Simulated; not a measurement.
# PTm, PBEsol: a self-consistent calculation at fixed positions

Program: an electronic-structure code (development build), plane waves with its own PAW datasets. The cell is a known structure type with other elements put in, at an estimated volume. It was generated, and needn't be a real material.

## Input

Lengths are in Å, energies in eV and positions fractional. Keys for the starting density, mixing and convergence are left out.

```yaml
crystal:
  lattice:
    - [0.0, 2.752965, 2.752965]
    - [2.752965, 0.0, 2.752965]
    - [2.752965, 2.752965, 0.0]
  atoms:
    - { symbol: P, position: [0.5, 0.5, 0.5] }
    - { symbol: Tm, position: [0.0, 0.0, 0.0] }
kpoints:
  mp_grid: { grid: [6, 6, 6], shift: [0.0, 0.0, 0.0] }
magnetization:
  spin_polarized: false
scf:
  occupations: { method: fermi_dirac, width: 0.0103 }
  lower_state_search: "off"
hamiltonian:
  pseudopotentials: { kind: paw }
  xc: pbesol
basis:
  ecutwfc: 420
```

## Result

- Free energy: -13537.8595 eV per cell, -6768.9298 eV per atom (its zero depends on the PAW datasets)
- Energy extrapolated to zero smearing: -13537.8575 eV per cell
- Valence electrons: 28
- k-points at the start of the run: 16
- Spin: not polarised

Electrons near each atom are the smooth valence density's integral over a sphere (radii in Å: P 1.39, Tm 1.40). The spheres may overlap, only waves up to 11 Å⁻¹ are summed, and the values aren't ionic charges.

| Atom | Electrons |
|---|---|
| P 1 | 4.59 |
| Tm 2 | 20.99 |

Long-wave Fourier components of the smooth valence density, as its integral over the cell times exp(-iG·r), in electrons:

| h k l | d, Å | Re | Im |
|---|---|---|---|
| 0 0 1 | 3.179 | 14.2 | 0.00 |
| 0 1 0 | 3.179 | 14.2 | 0.00 |
| 1 0 0 | 3.179 | 14.2 | 0.00 |
| 1 1 1 | 3.179 | 14.2 | 0.00 |
| 0 1 1 | 2.753 | 16.4 | 0.00 |
| 1 0 1 | 2.753 | 16.4 | 0.00 |
| 1 1 0 | 2.753 | 16.4 | 0.00 |
| 0 1 -1 | 1.947 | 11.5 | 0.00 |
| 1 0 -1 | 1.947 | 11.5 | 0.00 |
| 1 1 2 | 1.947 | 11.5 | 0.00 |
| 1 -1 0 | 1.947 | 11.5 | 0.00 |
| 1 2 1 | 1.947 | 11.5 | 0.00 |
| 2 1 1 | 1.947 | 11.5 | 0.00 |
| 0 1 2 | 1.660 | 9.49 | 0.00 |

This state isn't known to be the ground state.
